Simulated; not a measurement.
# Si3GeN6Na2, a composed functional: a self-consistent calculation at fixed positions

Program: an electronic-structure code (development build), plane waves with its own PAW datasets. The cell is a crystal's, with a point defect. It was generated, and needn't be a real material.

## Input

Lengths are in Å, energies in eV and positions fractional. Keys for the starting density, mixing and convergence are left out.

```yaml
crystal:
  lattice:
    - [4.723533, 2.742929, 0.022227]
    - [4.724931, -2.745335, 0.027121]
    - [-0.025425, 0.004338, -4.883709]
  atoms:
    - { symbol: Si, position: [0.020475, 0.330444, 0.009156] }
    - { symbol: Si, position: [0.973352, 0.681045, 0.507283] }
    - { symbol: Ge, position: [0.68528, 0.956768, 0.010234] }
    - { symbol: Si, position: [0.322077, 0.991201, 0.483316] }
    - { symbol: "N", position: [0.111894, 0.380233, 0.627914] }
    - { symbol: "N", position: [0.918113, 0.6263, 0.139338] }
    - { symbol: "N", position: [0.650785, 0.942957, 0.623902] }
    - { symbol: "N", position: [0.332136, 0.078473, 0.112506] }
    - { symbol: "N", position: [0.199825, 0.811979, 0.532851] }
    - { symbol: "N", position: [0.788842, 0.20181, 0.994063] }
    - { symbol: Na, position: [0.34736, 0.653615, 0.008725] }
    - { symbol: Na, position: [0.653702, 0.361208, 0.54136] }
kpoints:
  mp_grid: { grid: [4, 4, 4], shift: [0.0, 0.5, 0.5] }
magnetization:
  spin_polarized: false
scf:
  occupations: { method: fermi_dirac, width: 0.1251 }
  lower_state_search: "off"
hamiltonian:
  pseudopotentials: { kind: paw }
  xc: { exchange: { pbe: 0.61, b88: 0.39 }, correlation: lyp }
basis:
  ecutwfc: 420
```

## Result

- Free energy: -11502.3230 eV per cell, -958.5269 eV per atom (its zero depends on the PAW datasets)
- Energy extrapolated to zero smearing: -11502.3230 eV per cell
- Valence electrons: 74
- k-points at the start of the run: 32
- Spin: not polarised

Electrons near each atom are the smooth valence density's integral over a sphere (radii in Å: Si 1.40, Ge 1.40, N 1.02, Na 1.40). The spheres may overlap, only waves up to 11 Å⁻¹ are summed, and the values aren't ionic charges.

| Atom | Electrons |
|---|---|
| Si 1 | 6.10 |
| Si 2 | 6.15 |
| Ge 3 | 15.02 |
| Si 4 | 5.78 |
| N 5 | 5.29 |
| N 6 | 5.50 |
| N 7 | 5.25 |
| N 8 | 5.37 |
| N 9 | 5.44 |
| N 10 | 5.25 |
| Na 11 | 8.49 |
| Na 12 | 8.50 |

Long-wave Fourier components of the smooth valence density, as its integral over the cell times exp(-iG·r), in electrons:

| h k l | d, Å | Re | Im |
|---|---|---|---|
| 0 0 1 | 4.883 | 9.64 | 1.75 |
| 0 1 0 | 4.747 | 6.76 | 3.09 |
| 1 0 0 | 4.745 | -4.99 | 7.85 |
| 1 1 0 | 4.724 | -2.35 | 7.26 |
| 0 1 -1 | 3.415 | 5.65 | 6.10 |
| 1 1 -1 | 3.413 | -3.99 | 2.99 |
| 1 0 -1 | 3.409 | -1.72 | 5.48 |
| 1 0 1 | 3.397 | -5.46 | 3.41 |
| 0 1 1 | 3.392 | 11.8 | 4.14 |
| 1 1 1 | 3.378 | -6.87 | 8.52 |
| 1 -1 0 | 2.744 | -13.7 | 7.61 |
| 1 2 0 | 2.732 | -16.1 | 5.17 |
| 2 1 0 | 2.731 | -17.1 | -5.94 |
| 0 0 2 | 2.442 | 26.7 | -17.6 |

This state isn't known to be the ground state.
